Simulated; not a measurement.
# Hg6PdO2, PBE: a self-consistent calculation at fixed positions

Program: an electronic-structure code (development build), plane waves with its own PAW datasets. The cell is a known structure type with other elements put in, then strained and with its atoms displaced. It was generated, and needn't be a real material.

## Input

Lengths are in Å, energies in eV and positions fractional. Keys for the starting density, mixing and convergence are left out.

```yaml
crystal:
  lattice:
    - [6.263029, -0.008236, -0.028899]
    - [-1.331047, 6.200785, 0.023532]
    - [-0.097237, -1.278712, 6.19024]
  atoms:
    - { symbol: Hg, position: [0.302745, 0.974106, 0.220825] }
    - { symbol: Hg, position: [0.71587, 0.057368, 0.798877] }
    - { symbol: Pd, position: [0.989037, 0.978606, 0.001714] }
    - { symbol: Hg, position: [0.217323, 0.33018, 0.90491] }
    - { symbol: Hg, position: [0.799162, 0.684618, 0.095924] }
    - { symbol: O, position: [0.437619, 0.585224, 0.446746] }
    - { symbol: O, position: [0.524696, 0.433748, 0.542075] }
    - { symbol: Hg, position: [0.083683, 0.765192, 0.677968] }
    - { symbol: Hg, position: [0.914587, 0.212705, 0.305819] }
kpoints:
  mp_grid: { grid: [3, 3, 3], shift: [0.5, 0.5, 0.5] }
magnetization:
  spin_polarized: false
scf:
  occupations: { method: fermi_dirac }
  lower_state_search: "off"
hamiltonian:
  pseudopotentials: { kind: paw }
  xc: pbe
basis:
  ecutwfc: 420
```

## Result

- Free energy: -90977.8319 eV per cell, -10108.6480 eV per atom (its zero depends on the PAW datasets)
- Energy extrapolated to zero smearing: -90977.7332 eV per cell
- Valence electrons: 150
- k-points at the start of the run: 14
- Spin: not polarised

Electrons near each atom are the smooth valence density's integral over a sphere (radii in Å: Hg 1.40, Pd 1.40, O 0.95). The spheres may overlap, only waves up to 11 Å⁻¹ are summed, and the values aren't ionic charges.

| Atom | Electrons |
|---|---|
| Hg 1 | 18.61 |
| Hg 2 | 18.67 |
| Pd 3 | 18.48 |
| Hg 4 | 18.52 |
| Hg 5 | 18.81 |
| O 6 | 5.51 |
| O 7 | 5.51 |
| Hg 8 | 18.60 |
| Hg 9 | 18.67 |

Long-wave Fourier components of the smooth valence density, as its integral over the cell times exp(-iG·r), in electrons:

| h k l | d, Å | Re | Im |
|---|---|---|---|
| 0 0 1 | 6.193 | 29.3 | -1.86 |
| 1 0 0 | 6.110 | 35.1 | 0.08 |
| 0 1 0 | 6.074 | 30.0 | 0.52 |
| 1 -1 0 | 4.874 | 19.2 | 0.34 |
| 0 1 -1 | 4.847 | 21.1 | 3.26 |
| 1 0 -1 | 4.492 | 16.6 | 3.80 |
| 1 0 1 | 4.220 | 19.5 | 4.80 |
| 1 -1 1 | 4.054 | 18.2 | -1.92 |
| 0 1 1 | 3.959 | 13.3 | -4.59 |
| 1 1 0 | 3.902 | 12.9 | 7.72 |
| 1 -1 -1 | 3.640 | 32.9 | 2.41 |
| 1 1 -1 | 3.584 | 25.1 | 2.20 |
| 0 0 2 | 3.097 | -11.8 | 1.18 |
| 1 1 1 | 3.076 | -68.8 | 6.17 |

This state isn't known to be the ground state.
